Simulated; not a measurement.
# Cu2B2Sr, PBE: a self-consistent calculation at fixed positions

Program: an electronic-structure code (development build), plane waves with its own PAW datasets. The cell is a known structure type with other elements put in, then strained and with its atoms displaced. It was generated, and needn't be a real material.

## Input

Lengths are in Å, energies in eV and positions fractional. Keys for the starting density, mixing and convergence are left out.

```yaml
crystal:
  lattice:
    - [-0.062011, 3.754856, 0.192919]
    - [3.904001, -0.062011, -0.059375]
    - [1.991679, 1.616757, -4.39139]
  atoms:
    - { symbol: Cu, position: [0.765743, 0.227605, 0.487542] }
    - { symbol: Cu, position: [0.240355, 0.751368, 0.514013] }
    - { symbol: B, position: [0.373632, 0.360437, 0.257907] }
    - { symbol: B, position: [0.589419, 0.588426, 0.760066] }
    - { symbol: Sr, position: [0.00208, 0.990197, 0.014072] }
kpoints:
  mp_grid: { grid: [5, 5, 4], shift: [0.5, 0.0, 0.0] }
magnetization:
  spin_polarized: false
scf:
  occupations: { method: fermi_dirac }
  lower_state_search: "off"
hamiltonian:
  pseudopotentials: { kind: paw }
  xc: pbe
basis:
  ecutwfc: 420
```

## Result

- Free energy: -17104.4073 eV per cell, -3420.8815 eV per atom (its zero depends on the PAW datasets)
- Energy extrapolated to zero smearing: -17104.3651 eV per cell
- Valence electrons: 54
- k-points at the start of the run: 51
- Spin: not polarised

Electrons near each atom are the smooth valence density's integral over a sphere (radii in Å: Cu 1.40, B 1.15, Sr 1.40). The spheres may overlap, only waves up to 11 Å⁻¹ are summed, and the values aren't ionic charges.

| Atom | Electrons |
|---|---|
| Cu 1 | 18.94 |
| Cu 2 | 18.98 |
| B 3 | 2.67 |
| B 4 | 2.63 |
| Sr 5 | 8.27 |

Long-wave Fourier components of the smooth valence density, as its integral over the cell times exp(-iG·r), in electrons:

| h k l | d, Å | Re | Im |
|---|---|---|---|
| 0 0 1 | 4.439 | -26.4 | -0.45 |
| 0 1 1 | 3.610 | -1.56 | -0.70 |
| 1 0 0 | 3.579 | 5.47 | -0.45 |
| 0 1 0 | 3.535 | 5.31 | 0.06 |
| 1 0 1 | 3.326 | 3.37 | -0.66 |
| 1 -1 0 | 2.741 | -21.0 | 1.94 |
| 1 1 1 | 2.660 | -21.2 | -0.80 |
| 1 0 -1 | 2.445 | 0.31 | 0.52 |
| 1 -1 -1 | 2.438 | 28.7 | -1.98 |
| 0 1 2 | 2.391 | 10.7 | 0.04 |
| 1 1 0 | 2.337 | 28.7 | 1.41 |
| 0 1 -1 | 2.326 | 4.34 | 0.71 |
| 1 -1 1 | 2.239 | 27.3 | -2.70 |
| 1 1 2 | 2.230 | 26.9 | 0.48 |

This state isn't known to be the ground state.
